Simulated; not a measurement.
# MnSe2, r2SCAN with spin-orbit coupling: a self-consistent calculation at fixed positions

Program: an electronic-structure code (development build), plane waves with its own PAW datasets. The cell is a known structure type with other elements put in, at an estimated volume. It was generated, and needn't be a real material.

## Input

Lengths are in Å, energies in eV and positions fractional. Keys for the starting density, mixing and convergence are left out.

```yaml
crystal:
  lattice:
    - [3.39319, 0.0, 0.0]
    - [-1.696595, 2.938591, 0.0]
    - [-1.696595, 0.97953, 6.1897]
  atoms:
    - { symbol: Mn, position: [0.3333, 0.6667, 0.0], spin: 4.5, spin_axis: [0.12146, -0.9811, 0.15061] }
    - { symbol: Se, position: [0.5763, 0.4237, 0.729] }
    - { symbol: Se, position: [0.7547, 0.2453, 0.264] }
kpoints:
  mp_grid: { grid: [6, 6, 3], shift: [0.5, 0.5, 0.0] }
magnetization:
  noncollinear: true
  spin_orbit: true
scf:
  occupations: { method: cold, width: 0.0621 }
hamiltonian:
  pseudopotentials: { kind: paw_fr }
  xc: r2scan
basis:
  ecutwfc: 500
```

## Result

- Free energy: -14853.9612 eV per cell, -4951.3204 eV per atom (its zero depends on the PAW datasets)
- Energy extrapolated to zero smearing: -14853.9609 eV per cell
- Valence electrons: 47
- k-points at the start of the run: 108
- Spin: spinor wavefunctions
- Total spin moment of the cell: about (0.4, -3.0, 0.5) μB

Electrons near each atom are the smooth valence density's integral over a sphere (radii in Å: Mn 1.40, Se 1.40). The spheres may overlap, only waves up to 11 Å⁻¹ are summed, and the values aren't ionic charges. The spin moments are the program's own, under a smooth weight round each atom that overlaps its neighbours', so an atom can show some of a neighbour's spin and they needn't add up to the total.

| Atom | Electrons | Spin moment (x, y, z), μB |
|---|---|---|
| Mn 1 | 14.32 | 0.41, -3.33, 0.51 |
| Se 2 | 14.95 | -0.03, 0.24, -0.04 |
| Se 3 | 14.97 | -0.03, 0.22, -0.03 |

Long-wave Fourier components of the smooth valence density, as its integral over the cell times exp(-iG·r), in electrons:

| h k l | d, Å | Re | Im |
|---|---|---|---|
| 0 0 1 | 6.190 | 10.3 | -0.07 |
| 0 0 2 | 3.095 | -11.2 | -0.95 |
| 0 1 0 | 2.902 | -14.2 | -6.78 |
| 1 0 0 | 2.902 | -14.2 | 6.78 |
| 1 -1 -1 | 2.902 | -14.2 | -6.78 |
| 0 1 1 | 2.802 | -9.38 | 0.66 |
| 1 0 -1 | 2.802 | -9.38 | -0.66 |
| 1 -1 0 | 2.802 | -9.38 | 0.67 |
| 0 1 -1 | 2.483 | 1.60 | 17.8 |
| 1 0 1 | 2.483 | 1.60 | -17.8 |
| 1 -1 -2 | 2.483 | 1.59 | 17.8 |
| 0 1 2 | 2.304 | 3.53 | 22.2 |
| 1 0 -2 | 2.304 | 3.53 | -22.2 |
| 1 -1 1 | 2.304 | 3.52 | 22.2 |

This state isn't known to be the ground state.
